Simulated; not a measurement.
# Pd4As4S4, RPBE: a self-consistent calculation at fixed positions

Program: an electronic-structure code (development build), plane waves with its own PAW datasets. The cell is a known structure type with other elements put in, at an estimated volume. It was generated, and needn't be a real material.

## Input

Lengths are in Å, energies in eV and positions fractional. Keys for the starting density, mixing and convergence are left out.

```yaml
crystal:
  lattice:
    - [5.890854, 0.0, 0.0]
    - [0.0, 5.890854, 0.0]
    - [0.0, 0.0, 5.890854]
  atoms:
    - { symbol: Pd, position: [0.9939, 0.9939, 0.9939] }
    - { symbol: Pd, position: [0.5061, 0.0061, 0.4939] }
    - { symbol: Pd, position: [0.4939, 0.5061, 0.0061] }
    - { symbol: Pd, position: [0.0061, 0.4939, 0.5061] }
    - { symbol: As, position: [0.61403, 0.61403, 0.61403] }
    - { symbol: As, position: [0.88597, 0.38597, 0.11403] }
    - { symbol: As, position: [0.11403, 0.88597, 0.38597] }
    - { symbol: As, position: [0.38597, 0.11403, 0.88597] }
    - { symbol: S, position: [0.3838, 0.3838, 0.3838] }
    - { symbol: S, position: [0.1162, 0.6162, 0.8838] }
    - { symbol: S, position: [0.8838, 0.1162, 0.6162] }
    - { symbol: S, position: [0.6162, 0.8838, 0.1162] }
kpoints:
  mp_grid: { grid: [3, 3, 3], shift: [0.5, 0.5, 0.5] }
magnetization:
  spin_polarized: false
scf:
  occupations: { method: fermi_dirac, width: 0.0296 }
  lower_state_search: "off"
hamiltonian:
  pseudopotentials: { kind: paw }
  xc: rpbe
basis:
  ecutwfc: 420
```

## Result

- Free energy: -50995.3978 eV per cell, -4249.6165 eV per atom (its zero depends on the PAW datasets)
- Energy extrapolated to zero smearing: -50995.3812 eV per cell
- Valence electrons: 156
- k-points at the start of the run: 4
- Spin: not polarised

Electrons near each atom are the smooth valence density's integral over a sphere (radii in Å: Pd 1.40, As 1.40, S 1.32). The spheres may overlap, only waves up to 11 Å⁻¹ are summed, and the values aren't ionic charges.

| Atom | Electrons |
|---|---|
| Pd 1 | 17.57 |
| Pd 2 | 17.57 |
| Pd 3 | 17.57 |
| Pd 4 | 17.57 |
| As 5 | 14.10 |
| As 6 | 14.10 |
| As 7 | 14.10 |
| As 8 | 14.10 |
| S 9 | 5.46 |
| S 10 | 5.46 |
| S 11 | 5.46 |
| S 12 | 5.46 |

Long-wave Fourier components of the smooth valence density, as its integral over the cell times exp(-iG·r), in electrons:

| h k l | d, Å | Re | Im |
|---|---|---|---|
| 0 1 1 | 4.165 | 0.00 | -13.7 |
| 0 1 -1 | 4.165 | 0.00 | -13.7 |
| 1 0 1 | 4.165 | 0.00 | -13.7 |
| 1 0 -1 | 4.165 | 0.00 | 13.7 |
| 1 1 0 | 4.165 | 0.00 | -13.7 |
| 1 -1 0 | 4.165 | 0.00 | -13.7 |
| 1 1 1 | 3.401 | 27.2 | -8.51 |
| 1 1 -1 | 3.401 | 27.2 | 8.51 |
| 1 -1 1 | 3.401 | 27.2 | 8.51 |
| 1 -1 -1 | 3.401 | 27.2 | -8.51 |
| 0 0 2 | 2.945 | 52.2 | 0.00 |
| 0 2 0 | 2.945 | 52.2 | 0.00 |
| 2 0 0 | 2.945 | 52.2 | 0.00 |
| 0 1 2 | 2.635 | 0.00 | 24.3 |

This state isn't known to be the ground state.
